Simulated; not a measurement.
# S2CuSc, HSE06: a self-consistent calculation at fixed positions

Program: an electronic-structure code (development build), plane waves with its own PAW datasets. The cell is strained, with displaced atoms. It was generated, and needn't be a real material.

## Input

Lengths are in Å, energies in eV and positions fractional. Keys for the starting density, mixing and convergence are left out.

```yaml
crystal:
  lattice:
    - [1.839974, 3.210089, 0.004303]
    - [-1.823343, 3.200487, 0.018263]
    - [-0.022802, 0.021281, 6.016162]
  atoms:
    - { symbol: S, position: [0.345359, 0.321781, 0.77564] }
    - { symbol: S, position: [0.641702, 0.669172, 0.255197] }
    - { symbol: Cu, position: [0.317489, 0.345745, 0.422908], spin: 1.0 }
    - { symbol: Sc, position: [0.001251, 0.996347, 0.006231] }
kpoints:
  mp_grid: { grid: [3, 3, 2], shift: [0, 0, 0] }
magnetization:
  spin_polarized: true
scf:
  occupations: { method: fermi_dirac, width: 0.072 }
hamiltonian:
  pseudopotentials: { kind: paw }
  xc: hse06
basis:
  ecutwfc: 420
```

## Result

The hybrid ran on the mesh above. Its free energy and density were then corrected to a 6×6×3 mesh, by adding the change that a PBE run showed between the two meshes.

- Free energy: -10571.0191 eV per cell, -2642.7548 eV per atom (its zero depends on the PAW datasets)
- Valence electrons: 42
- k-points at the start of the run: 10
- Spin: collinear, with every site's spin moment under 0.01 μB

Electrons near each atom are the smooth valence density's integral over a sphere (radii in Å: S 1.32, Cu 1.40, Sc 1.40). The spheres may overlap, only waves up to 11 Å⁻¹ are summed, and the values aren't ionic charges.

| Atom | Electrons |
|---|---|
| S 1 | 5.61 |
| S 2 | 5.59 |
| Cu 3 | 18.87 |
| Sc 4 | 9.58 |

Long-wave Fourier components of the smooth valence density, as the integral over the cell of the density times exp(-iG·r), in electrons:

| h k l | d, Å | Re | Im |
|---|---|---|---|
| 0 0 1 | 6.016 | -5.78 | -8.53 |
| 1 1 0 | 3.205 | -3.81 | 12.7 |
| 1 0 0 | 3.188 | -3.17 | -13.9 |
| 0 1 0 | 3.173 | -4.66 | -12.3 |
| 0 0 2 | 3.008 | 9.35 | 12.6 |
| 1 1 1 | 2.837 | 13.7 | -7.37 |
| 1 1 -1 | 2.821 | 10.8 | -13.2 |
| 1 0 -1 | 2.820 | 13.1 | 8.35 |
| 0 1 1 | 2.819 | 11.6 | 13.7 |
| 1 0 1 | 2.813 | 8.57 | 13.7 |
| 0 1 -1 | 2.795 | 14.1 | 6.41 |
| 1 1 2 | 2.201 | -7.07 | 0.33 |
| 0 1 2 | 2.194 | 10.4 | -12.0 |
| 1 0 -2 | 2.191 | -6.48 | -1.60 |

This state isn't known to be the ground state.
